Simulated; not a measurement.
# Pb2H4, HSE06: a self-consistent calculation at fixed positions

Program: an electronic-structure code (development build), plane waves with its own PAW datasets. The cell is a known structure type with other elements put in, at an estimated volume. It was generated, and needn't be a real material.

## Input

Lengths are in Å, energies in eV and positions fractional. Keys for the starting density, mixing and convergence are left out.

```yaml
crystal:
  lattice:
    - [0.0, 3.43939, 3.43939]
    - [3.43939, 0.0, 3.43939]
    - [3.43939, 3.43939, 0.0]
  atoms:
    - { symbol: Pb, position: [0.0, 0.0, 0.0] }
    - { symbol: Pb, position: [0.25, 0.25, 0.25] }
    - { symbol: H, position: [0.625, 0.625, 0.625] }
    - { symbol: H, position: [0.125, 0.625, 0.625] }
    - { symbol: H, position: [0.625, 0.625, 0.125] }
    - { symbol: H, position: [0.625, 0.125, 0.625] }
kpoints:
  mp_grid: { grid: [3, 3, 3], shift: [0, 0, 0] }
magnetization:
  spin_polarized: false
scf:
  occupations: { method: fermi_dirac, width: 0.0133 }
hamiltonian:
  pseudopotentials: { kind: paw }
  xc: hse06
basis:
  ecutwfc: 420
```

## Result

The hybrid ran on the mesh above. Its free energy and density were then corrected to a 5×5×5 mesh, by adding the change that a PBE run showed between the two meshes.

- Free energy: -23876.7629 eV per cell, -3979.4605 eV per atom (its zero depends on the PAW datasets)
- Valence electrons: 32
- k-points at the start of the run: 4
- Spin: not polarised

Electrons near each atom are the smooth valence density's integral over a sphere (radii in Å: Pb 1.40, H 0.66). The spheres may overlap, only waves up to 11 Å⁻¹ are summed, and the values aren't ionic charges.

| Atom | Electrons |
|---|---|
| Pb 1 | 11.94 |
| Pb 2 | 11.94 |
| H 3 | 0.49 |
| H 4 | 0.49 |
| H 5 | 0.49 |
| H 6 | 0.49 |

Long-wave Fourier components of the smooth valence density, as its integral over the cell times exp(-iG·r), in electrons:

| h k l | d, Å | Re | Im |
|---|---|---|---|
| 0 0 1 | 3.971 | 8.25 | -8.25 |
| 0 1 0 | 3.971 | 8.25 | -8.25 |
| 1 0 0 | 3.971 | 8.25 | -8.25 |
| 1 1 1 | 3.971 | 8.25 | 8.25 |
| 0 1 -1 | 2.432 | 11.6 | 0.00 |
| 1 0 -1 | 2.432 | 11.6 | 0.00 |
| 1 1 2 | 2.432 | 11.6 | 0.00 |
| 1 2 1 | 2.432 | 11.6 | 0.00 |
| 1 -1 0 | 2.432 | 11.6 | 0.00 |
| 2 1 1 | 2.432 | 11.6 | 0.00 |
| 0 1 2 | 2.074 | 5.11 | 5.11 |
| 0 2 1 | 2.074 | 5.11 | 5.11 |
| 1 0 2 | 2.074 | 5.11 | 5.11 |
| 1 1 -1 | 2.074 | 5.11 | -5.11 |

This state isn't known to be the ground state.
